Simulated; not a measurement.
# Pd4ZnSe, a composed functional: a self-consistent calculation at fixed positions

Program: an electronic-structure code (development build), plane waves with its own PAW datasets. The cell is a crystal's, with a point defect. It was generated, and needn't be a real material.

## Input

Lengths are in Å, energies in eV and positions fractional. Keys for the starting density, mixing and convergence are left out.

```yaml
crystal:
  lattice:
    - [3.789018, -0.08782, 0.040981]
    - [-0.08782, 3.907027, 0.099673]
    - [0.071978, 0.175062, 6.681456]
  atoms:
    - { symbol: Pd, position: [0.962992, 0.536454, 0.745065] }
    - { symbol: Pd, position: [0.514859, 0.008841, 0.267278] }
    - { symbol: Pd, position: [0.031826, 0.480823, 0.262262] }
    - { symbol: Pd, position: [0.024461, 0.965904, 0.962079] }
    - { symbol: Zn, position: [0.47081, 0.49346, 0.993074] }
    - { symbol: Se, position: [0.912888, 0.020629, 0.476477] }
kpoints:
  mp_grid: { grid: [5, 5, 3], shift: [0.5, 0.5, 0.0] }
magnetization:
  spin_polarized: false
scf:
  occupations: { method: gaussian, width: 0.1346 }
  lower_state_search: "off"
hamiltonian:
  pseudopotentials: { kind: paw }
  xc:
    exchange: { pbe: { weight: 1.0, kappa: 0.876, mu: 0.249 } }
    correlation: pbesol
basis:
  ecutwfc: 420
```

## Result

- Free energy: -36849.1808 eV per cell, -6141.5301 eV per atom (its zero depends on the PAW datasets)
- Energy extrapolated to zero smearing: -36849.1675 eV per cell
- Valence electrons: 100
- k-points at the start of the run: 38
- Spin: not polarised

Electrons near each atom are the smooth valence density's integral over a sphere (radii in Å: Pd 1.40, Zn 1.40, Se 1.40). The spheres may overlap, only waves up to 11 Å⁻¹ are summed, and the values aren't ionic charges.

| Atom | Electrons |
|---|---|
| Pd 1 | 17.53 |
| Pd 2 | 17.83 |
| Pd 3 | 17.64 |
| Pd 4 | 17.59 |
| Zn 5 | 11.64 |
| Se 6 | 15.74 |

Long-wave Fourier components of the smooth valence density, as its integral over the cell times exp(-iG·r), in electrons:

| h k l | d, Å | Re | Im |
|---|---|---|---|
| 0 0 1 | 6.673 | 8.97 | -14.0 |
| 0 1 0 | 3.900 | 2.90 | 1.63 |
| 1 0 0 | 3.785 | 27.5 | 4.29 |
| 0 1 1 | 3.447 | -14.4 | -7.75 |
| 0 0 2 | 3.337 | -6.19 | 13.8 |
| 1 0 1 | 3.326 | -9.09 | 4.02 |
| 0 1 -1 | 3.293 | -2.38 | 15.1 |
| 1 0 -1 | 3.260 | -3.53 | -22.6 |
| 1 -1 0 | 2.782 | -4.87 | 2.67 |
| 1 1 0 | 2.655 | -4.07 | 8.81 |
| 0 1 2 | 2.604 | 20.5 | 7.93 |
| 1 -1 -1 | 2.586 | 1.54 | -20.8 |
| 1 -1 1 | 2.549 | 21.1 | 3.33 |
| 1 0 2 | 2.533 | -0.88 | 5.74 |

This state isn't known to be the ground state.
